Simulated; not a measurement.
# Tl3Se3As, a composed functional: a self-consistent calculation at fixed positions

Program: an electronic-structure code (development build), plane waves with its own PAW datasets. The cell is strained, with displaced atoms. It was generated, and needn't be a real material.

## Input

Lengths are in Å, energies in eV and positions fractional. Keys for the starting density, mixing and convergence are left out.

```yaml
crystal:
  lattice:
    - [4.877774, 2.899075, 2.23704]
    - [-4.856985, 2.789515, 2.325665]
    - [-0.084488, -5.868555, 2.498182]
  atoms:
    - { symbol: Tl, position: [0.206005, 0.216585, 0.604855] }
    - { symbol: Tl, position: [0.578639, 0.1934, 0.190709] }
    - { symbol: Tl, position: [0.214783, 0.592039, 0.203164] }
    - { symbol: Se, position: [0.65467, 0.654831, 0.037455] }
    - { symbol: Se, position: [0.033241, 0.656697, 0.650884] }
    - { symbol: Se, position: [0.632186, 0.036943, 0.642035] }
    - { symbol: As, position: [0.746688, 0.760187, 0.746859] }
kpoints:
  mp_grid: { grid: [4, 4, 3], shift: [0.5, 0.5, 0.5] }
magnetization:
  spin_polarized: false
scf:
  occupations: { method: fermi_dirac }
  lower_state_search: "off"
hamiltonian:
  pseudopotentials: { kind: paw }
  xc:
    exchange: { pbe: { weight: 1.0, kappa: 0.681, mu: 0.1635 } }
    correlation: pbesol
basis:
  ecutwfc: 420
```

## Result

- Free energy: -55255.4219 eV per cell, -7893.6317 eV per atom (its zero depends on the PAW datasets)
- Energy extrapolated to zero smearing: -55255.3820 eV per cell
- Valence electrons: 102
- k-points at the start of the run: 24
- Spin: not polarised

Electrons near each atom are the smooth valence density's integral over a sphere (radii in Å: Tl 1.40, Se 1.40, As 1.40). The spheres may overlap, only waves up to 11 Å⁻¹ are summed, and the values aren't ionic charges.

| Atom | Electrons |
|---|---|
| Tl 1 | 11.20 |
| Tl 2 | 11.17 |
| Tl 3 | 11.17 |
| Se 4 | 15.02 |
| Se 5 | 15.06 |
| Se 6 | 15.13 |
| As 7 | 14.51 |

Long-wave Fourier components of the smooth valence density, as the integral over the cell of the density times exp(-iG·r), in electrons:

| h k l | d, Å | Re | Im |
|---|---|---|---|
| 0 0 1 | 5.619 | -5.08 | 18.8 |
| 0 1 0 | 5.382 | -4.10 | 18.7 |
| 1 0 0 | 5.343 | -7.88 | 16.7 |
| 1 0 -1 | 5.031 | 0.28 | -0.43 |
| 0 1 -1 | 4.937 | -0.03 | -0.87 |
| 1 -1 0 | 4.866 | 0.47 | 0.23 |
| 1 -1 -1 | 3.730 | 11.7 | -10.2 |
| 1 -1 1 | 3.629 | 13.1 | 9.72 |
| 1 1 -1 | 3.623 | 12.3 | 10.5 |
| 0 1 1 | 3.308 | -24.0 | 19.9 |
| 1 0 1 | 3.264 | -23.7 | 20.1 |
| 1 1 0 | 3.213 | -27.1 | 21.1 |
| 1 0 -2 | 3.052 | -5.70 | -2.72 |
| 0 1 -2 | 3.003 | -4.85 | -2.60 |

This state isn't known to be the ground state.
